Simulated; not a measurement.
# Na4Au4Se8, r2SCAN: a self-consistent calculation at fixed positions

Program: an electronic-structure code (development build), plane waves with its own PAW datasets. The cell is a crystal's, with a point defect. It was generated, and needn't be a real material.

## Input

Lengths are in Å, energies in eV and positions fractional. Keys for the starting density, mixing and convergence are left out.

```yaml
crystal:
  lattice:
    - [7.14904, -0.003057, 0.018008]
    - [-0.003661, 8.636508, -0.173771]
    - [-1.789578, -0.133858, 6.565649]
  atoms:
    - { symbol: Na, position: [0.233305, 0.620164, 0.99971] }
    - { symbol: Au, position: [0.806053, 0.151611, 0.518715] }
    - { symbol: Au, position: [0.796116, 0.36021, 0.977671] }
    - { symbol: Au, position: [0.216907, 0.892978, 0.50339] }
    - { symbol: Se, position: [0.432322, 0.822522, 0.256214] }
    - { symbol: Se, position: [0.562019, 0.318905, 0.247717] }
    - { symbol: Se, position: [0.583484, 0.158536, 0.764533] }
    - { symbol: Se, position: [0.411116, 0.700117, 0.733739] }
    - { symbol: Au, position: [0.259036, 0.364809, 0.52086] }
    - { symbol: Na, position: [0.748427, 0.885172, 0.024563] }
    - { symbol: Na, position: [0.678113, 0.647401, 0.508582] }
    - { symbol: Na, position: [0.294536, 0.11831, 0.010445] }
    - { symbol: Se, position: [0.986879, 0.587916, 0.196111] }
    - { symbol: Se, position: [0.999626, 0.083022, 0.264674] }
    - { symbol: Se, position: [0.012808, 0.443064, 0.794351] }
    - { symbol: Se, position: [0.969241, 0.939284, 0.710882] }
kpoints:
  mp_grid: { grid: [3, 2, 3], shift: [0.0, 0.5, 0.0] }
magnetization:
  spin_polarized: false
scf:
  occupations: { method: fermi_dirac }
  lower_state_search: "off"
hamiltonian:
  pseudopotentials: { kind: paw }
  xc: r2scan
basis:
  ecutwfc: 500
```

## Result

- Free energy: -102437.7107 eV per cell, -6402.3569 eV per atom (its zero depends on the PAW datasets)
- Energy extrapolated to zero smearing: -102437.5960 eV per cell
- Valence electrons: 240
- k-points at the start of the run: 9
- Spin: not polarised

Electrons near each atom are the smooth valence density's integral over a sphere (radii in Å: Na 1.40, Au 1.40, Se 1.40). The spheres may overlap, only waves up to 11 Å⁻¹ are summed, and the values aren't ionic charges.

| Atom | Electrons |
|---|---|
| Na 1 | 8.75 |
| Au 2 | 17.86 |
| Au 3 | 17.91 |
| Au 4 | 17.84 |
| Se 5 | 14.98 |
| Se 6 | 14.88 |
| Se 7 | 14.97 |
| Se 8 | 14.97 |
| Au 9 | 17.52 |
| Na 10 | 8.28 |
| Na 11 | 8.28 |
| Na 12 | 8.26 |
| Se 13 | 14.86 |
| Se 14 | 14.97 |
| Se 15 | 15.06 |
| Se 16 | 15.05 |

Long-wave Fourier components of the smooth valence density, as the integral over the cell of the density times exp(-iG·r), in electrons:

| h k l | d, Å | Re | Im |
|---|---|---|---|
| 0 1 0 | 8.631 | 6.37 | -15.6 |
| 1 0 0 | 6.902 | 14.4 | 0.01 |
| 0 0 1 | 6.566 | -14.2 | 5.23 |
| 1 0 -1 | 5.532 | 4.59 | 15.7 |
| 1 -1 0 | 5.421 | -32.2 | 9.41 |
| 1 1 0 | 5.361 | 32.3 | -3.45 |
| 0 1 -1 | 5.331 | -24.4 | -0.01 |
| 0 1 1 | 5.127 | -18.8 | -1.87 |
| 1 1 -1 | 4.711 | -10.5 | -1.56 |
| 1 -1 -1 | 4.605 | -10.3 | -4.62 |
| 0 2 0 | 4.316 | -6.87 | 10.3 |
| 1 0 1 | 4.237 | 1.43 | 18.8 |
| 1 -1 1 | 3.855 | -40.6 | -18.2 |
| 1 1 1 | 3.755 | -32.2 | 1.41 |

This state isn't known to be the ground state.
